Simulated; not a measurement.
# PtIn2, a composed functional with spin-orbit coupling: a self-consistent calculation at fixed positions

Program: an electronic-structure code (development build), plane waves with its own PAW datasets. The cell matches entry 9009034 of the Crystallography Open Database, at 1.045 times its volume per atom.

## Input

Lengths are in Å, energies in eV and positions fractional. Keys for the starting density, mixing and convergence are left out.

```yaml
crystal:
  lattice:
    - [0.0, 3.223471, 3.223471]
    - [3.223471, 0.0, 3.223471]
    - [3.223471, 3.223471, 0.0]
  atoms:
    - { symbol: Pt, position: [0.0, 0.0, 0.0] }
    - { symbol: In, position: [0.25, 0.25, 0.25] }
    - { symbol: In, position: [0.75, 0.75, 0.75] }
kpoints:
  mp_grid: { grid: [3, 3, 3], shift: [0, 0, 0] }
magnetization:
  noncollinear: true
  spin_orbit: true
scf:
  occupations: { method: fermi_dirac }
hamiltonian:
  pseudopotentials: { kind: paw_fr }
  xc:
    exchange: pbe
    correlation: pbe
    exx: { coeff: 0.245, omega: 0.151 }
basis:
  ecutwfc: 420
```

## Result

The hybrid ran on the mesh above. Its free energy and density were then corrected to a 5×5×5 mesh, by adding the change that a PBE run showed between the two meshes.

- Free energy: -23738.7533 eV per cell, -7912.9178 eV per atom (its zero depends on the PAW datasets)
- Valence electrons: 44
- k-points at the start of the run: 4
- Spin: spinor wavefunctions, with every site's spin moment under 0.01 μB

Electrons near each atom are the smooth valence density's integral over a sphere (radii in Å: Pt 1.40, In 1.40). The spheres may overlap, only waves up to 11 Å⁻¹ are summed, and the values aren't ionic charges.

| Atom | Electrons |
|---|---|
| Pt 1 | 17.10 |
| In 2 | 11.47 |
| In 3 | 11.47 |

Long-wave Fourier components of the smooth valence density, as its integral over the cell times exp(-iG·r), in electrons:

| h k l | d, Å | Re | Im |
|---|---|---|---|
| 0 1 0 | 3.722 | 12.9 | 0.00 |
| 1 0 0 | 3.722 | 12.9 | 0.00 |
| 0 0 1 | 3.722 | 12.9 | 0.00 |
| 1 1 1 | 3.722 | 12.9 | 0.00 |
| 0 1 1 | 3.224 | -4.39 | 0.00 |
| 1 0 1 | 3.224 | -4.39 | 0.00 |
| 1 1 0 | 3.224 | -4.39 | 0.00 |
| 0 1 -1 | 2.279 | 19.1 | 0.00 |
| 1 0 -1 | 2.279 | 19.1 | 0.00 |
| 1 2 1 | 2.279 | 19.1 | 0.00 |
| 1 -1 0 | 2.279 | 19.1 | 0.00 |
| 2 1 1 | 2.279 | 19.1 | 0.00 |
| 1 1 2 | 2.279 | 19.1 | 0.00 |
| 0 2 1 | 1.944 | 5.97 | 0.00 |

This state isn't known to be the ground state.
